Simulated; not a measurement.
# Zr6Al2As, LDA: a self-consistent calculation at fixed positions

Program: an electronic-structure code (development build), plane waves with its own PAW datasets. The cell is a known structure type with other elements put in, then strained and with its atoms displaced. It was generated, and needn't be a real material.

## Input

Lengths are in Å, energies in eV and positions fractional. Keys for the starting density, mixing and convergence are left out.

```yaml
crystal:
  lattice:
    - [8.165422, -0.012614, -0.020618]
    - [-4.093635, 7.059809, -0.078972]
    - [-0.008747, -0.043736, 3.423475]
  atoms:
    - { symbol: Zr, position: [0.253937, 0.000616, 0.504994] }
    - { symbol: Zr, position: [0.744666, 0.753, 0.499499] }
    - { symbol: Zr, position: [0.999671, 0.245221, 0.485878] }
    - { symbol: Al, position: [0.333997, 0.667068, 0.502377] }
    - { symbol: Al, position: [0.647444, 0.320602, 0.503507] }
    - { symbol: As, position: [0.003671, 0.005637, 0.008299] }
    - { symbol: Zr, position: [0.604371, 0.001168, 0.985051] }
    - { symbol: Zr, position: [0.402166, 0.39688, 0.020099] }
    - { symbol: Zr, position: [0.005012, 0.609954, 0.017936] }
kpoints:
  mp_grid: { grid: [3, 3, 5], shift: [0.0, 0.0, 0.0] }
magnetization:
  spin_polarized: false
scf:
  occupations: { method: fermi_dirac }
  lower_state_search: "off"
hamiltonian:
  pseudopotentials: { kind: paw }
  xc: lda
basis:
  ecutwfc: 420
```

## Result

- Free energy: -30267.8640 eV per cell, -3363.0960 eV per atom (its zero depends on the PAW datasets)
- Energy extrapolated to zero smearing: -30267.6904 eV per cell
- Valence electrons: 93
- k-points at the start of the run: 23
- Spin: not polarised

Electrons near each atom are the smooth valence density's integral over a sphere (radii in Å: Zr 1.40, Al 1.40, As 1.40). The spheres may overlap, only waves up to 11 Å⁻¹ are summed, and the values aren't ionic charges.

| Atom | Electrons |
|---|---|
| Zr 1 | 10.07 |
| Zr 2 | 10.04 |
| Zr 3 | 10.08 |
| Al 4 | 2.08 |
| Al 5 | 2.09 |
| As 6 | 14.56 |
| Zr 7 | 9.95 |
| Zr 8 | 9.95 |
| Zr 9 | 9.89 |

Long-wave Fourier components of the smooth valence density, as its integral over the cell times exp(-iG·r), in electrons:

| h k l | d, Å | Re | Im |
|---|---|---|---|
| 1 -1 0 | 7.076 | 15.9 | 0.24 |
| 1 0 0 | 7.057 | 14.7 | -0.44 |
| 0 1 0 | 7.052 | 16.6 | -0.34 |
| 2 -1 0 | 4.083 | -4.98 | -0.37 |
| 1 -2 0 | 4.080 | -3.90 | 2.61 |
| 1 1 0 | 4.069 | -3.31 | 1.26 |
| 2 -2 0 | 3.538 | 13.7 | 1.23 |
| 2 0 0 | 3.528 | 14.5 | -1.32 |
| 0 2 0 | 3.526 | 13.2 | -1.33 |
| 0 0 1 | 3.423 | 8.83 | -1.94 |
| 0 1 -1 | 3.110 | 1.54 | -1.52 |
| 1 0 -1 | 3.100 | 2.13 | 1.44 |
| 1 -1 1 | 3.091 | 1.09 | -1.68 |
| 1 -1 -1 | 3.071 | 1.18 | 0.86 |

This state isn't known to be the ground state.
